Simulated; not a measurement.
# Th2Te2, a composed functional: a self-consistent calculation at fixed positions

Program: an electronic-structure code (development build), plane waves with its own PAW datasets. The cell is strained, with displaced atoms. It was generated, and needn't be a real material.

## Input

Lengths are in Å, energies in eV and positions fractional. Keys for the starting density, mixing and convergence are left out.

```yaml
crystal:
  lattice:
    - [7.500512, 0.006017, 0.012326]
    - [0.003008, 3.781737, 0.009041]
    - [0.006163, 0.009041, 3.772505]
  atoms:
    - { symbol: Th, position: [0.008915, 0.021498, 0.038421] }
    - { symbol: Th, position: [0.473157, 0.042642, 0.998446] }
    - { symbol: Te, position: [0.240896, 0.508286, 0.512115] }
    - { symbol: Te, position: [0.761393, 0.531651, 0.493384] }
kpoints:
  mp_grid: { grid: [3, 5, 5], shift: [0.0, 0.0, 0.5] }
magnetization:
  spin_polarized: false
scf:
  occupations: { method: fermi_dirac }
  lower_state_search: "off"
hamiltonian:
  pseudopotentials: { kind: paw }
  xc: { exchange: pbe, correlation: lyp }
basis:
  ecutwfc: 420
```

## Result

- Free energy: -40383.9075 eV per cell, -10095.9769 eV per atom (its zero depends on the PAW datasets)
- Energy extrapolated to zero smearing: -40383.8772 eV per cell
- Valence electrons: 56
- k-points at the start of the run: 38
- Spin: not polarised

Electrons near each atom are the smooth valence density's integral over a sphere (radii in Å: Th 1.40, Te 1.40). The spheres may overlap, only waves up to 11 Å⁻¹ are summed, and the values aren't ionic charges.

| Atom | Electrons |
|---|---|
| Th 1 | 8.70 |
| Th 2 | 8.65 |
| Te 3 | 14.45 |
| Te 4 | 14.33 |

Long-wave Fourier components of the smooth valence density, as its integral over the cell times exp(-iG·r), in electrons:

| h k l | d, Å | Re | Im |
|---|---|---|---|
| 1 0 0 | 7.500 | 2.01 | -2.20 |
| 0 1 0 | 3.782 | -11.1 | 0.51 |
| 0 0 1 | 3.772 | -11.2 | -0.95 |
| 2 0 0 | 3.750 | -11.3 | 1.59 |
| 1 1 0 | 3.379 | -2.89 | -0.12 |
| 1 -1 0 | 3.375 | 0.69 | -1.67 |
| 1 0 1 | 3.375 | -0.23 | -2.33 |
| 1 0 -1 | 3.366 | -2.56 | 0.05 |
| 0 1 1 | 2.677 | 22.3 | -4.23 |
| 2 1 0 | 2.665 | 21.9 | -2.79 |
| 0 1 -1 | 2.664 | 22.2 | -2.28 |
| 2 0 1 | 2.664 | 22.2 | -0.56 |
| 2 -1 0 | 2.661 | 21.8 | 3.53 |
| 2 0 -1 | 2.655 | 22.0 | 1.34 |

This state isn't known to be the ground state.
